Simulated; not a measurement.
# Mn6Rh6As5Si, r2SCAN: a self-consistent calculation at fixed positions

Program: an electronic-structure code (development build), plane waves with its own PAW datasets. The cell is a crystal's, with a point defect. It was generated, and needn't be a real material.

## Input

Lengths are in Å, energies in eV and positions fractional. Keys for the starting density, mixing and convergence are left out.

```yaml
crystal:
  lattice:
    - [6.22882, 0.141155, -0.292546]
    - [-2.992166, 5.601391, 0.060747]
    - [-0.335241, -0.113169, 7.116094]
  atoms:
    - { symbol: Mn, position: [0.610416, 0.991324, 0.272292] }
    - { symbol: Mn, position: [0.585584, 0.011065, 0.735967] }
    - { symbol: Mn, position: [0.431751, 0.410751, 0.250775] }
    - { symbol: Mn, position: [0.424206, 0.412557, 0.724704] }
    - { symbol: Mn, position: [0.04818, 0.588607, 0.251027] }
    - { symbol: Mn, position: [0.970097, 0.594819, 0.741099] }
    - { symbol: Rh, position: [0.273741, 0.0124, 0.001279] }
    - { symbol: Rh, position: [0.255676, 0.020762, 0.513625] }
    - { symbol: Rh, position: [0.720731, 0.736679, 0.01065] }
    - { symbol: Rh, position: [0.774548, 0.753489, 0.479946] }
    - { symbol: Rh, position: [0.022792, 0.290567, 0.017847] }
    - { symbol: Rh, position: [0.00701, 0.246506, 0.498822] }
    - { symbol: As, position: [0.002126, 0.995314, 0.253963] }
    - { symbol: As, position: [0.017929, 0.036195, 0.730779] }
    - { symbol: Si, position: [0.287717, 0.674698, 0.994122] }
    - { symbol: As, position: [0.329959, 0.687369, 0.479737] }
    - { symbol: As, position: [0.630655, 0.315579, 0.985644] }
    - { symbol: As, position: [0.667913, 0.353214, 0.516404] }
kpoints:
  mp_grid: { grid: [3, 3, 3], shift: [0.5, 0.0, 0.0] }
magnetization:
  spin_polarized: false
scf:
  occupations: { method: cold, width: 0.0107 }
  lower_state_search: "off"
hamiltonian:
  pseudopotentials: { kind: paw }
  xc: r2scan
basis:
  ecutwfc: 500
```

## Result

- Free energy: -86870.7031 eV per cell, -4826.1502 eV per atom (its zero depends on the PAW datasets)
- Energy extrapolated to zero smearing: -86870.7031 eV per cell
- Valence electrons: 271
- k-points at the start of the run: 14
- Spin: not polarised

Electrons near each atom are the smooth valence density's integral over a sphere (radii in Å: Mn 1.40, Rh 1.40, As 1.40, Si 1.40). The spheres may overlap, only waves up to 11 Å⁻¹ are summed, and the values aren't ionic charges.

| Atom | Electrons |
|---|---|
| Mn 1 | 14.52 |
| Mn 2 | 14.49 |
| Mn 3 | 14.50 |
| Mn 4 | 14.64 |
| Mn 5 | 14.80 |
| Mn 6 | 14.57 |
| Rh 7 | 16.83 |
| Rh 8 | 16.99 |
| Rh 9 | 16.39 |
| Rh 10 | 16.81 |
| Rh 11 | 16.60 |
| Rh 12 | 16.94 |
| As 13 | 15.03 |
| As 14 | 15.09 |
| Si 15 | 4.06 |
| As 16 | 14.66 |
| As 17 | 14.70 |
| As 18 | 14.80 |

Long-wave Fourier components of the smooth valence density, as its integral over the cell times exp(-iG·r), in electrons:

| h k l | d, Å | Re | Im |
|---|---|---|---|
| 0 0 1 | 7.090 | -18.7 | -2.83 |
| 0 1 0 | 5.666 | 13.0 | -12.8 |
| 1 0 0 | 5.541 | 10.0 | 4.35 |
| 1 -1 0 | 5.348 | 16.7 | -11.9 |
| 1 0 -1 | 4.586 | 0.84 | 7.83 |
| 0 1 -1 | 4.488 | -9.84 | -9.26 |
| 1 -1 -1 | 4.414 | -11.4 | -4.84 |
| 0 1 1 | 4.367 | 7.46 | -7.57 |
| 1 0 1 | 4.175 | -4.31 | 1.90 |
| 1 -1 1 | 4.139 | 11.8 | -7.44 |
| 0 0 2 | 3.545 | 16.8 | -6.32 |
| 1 1 0 | 3.288 | -2.11 | -3.77 |
| 1 -2 0 | 3.168 | 6.65 | 4.58 |
| 1 0 -2 | 3.127 | 0.47 | 7.11 |

This state isn't known to be the ground state.
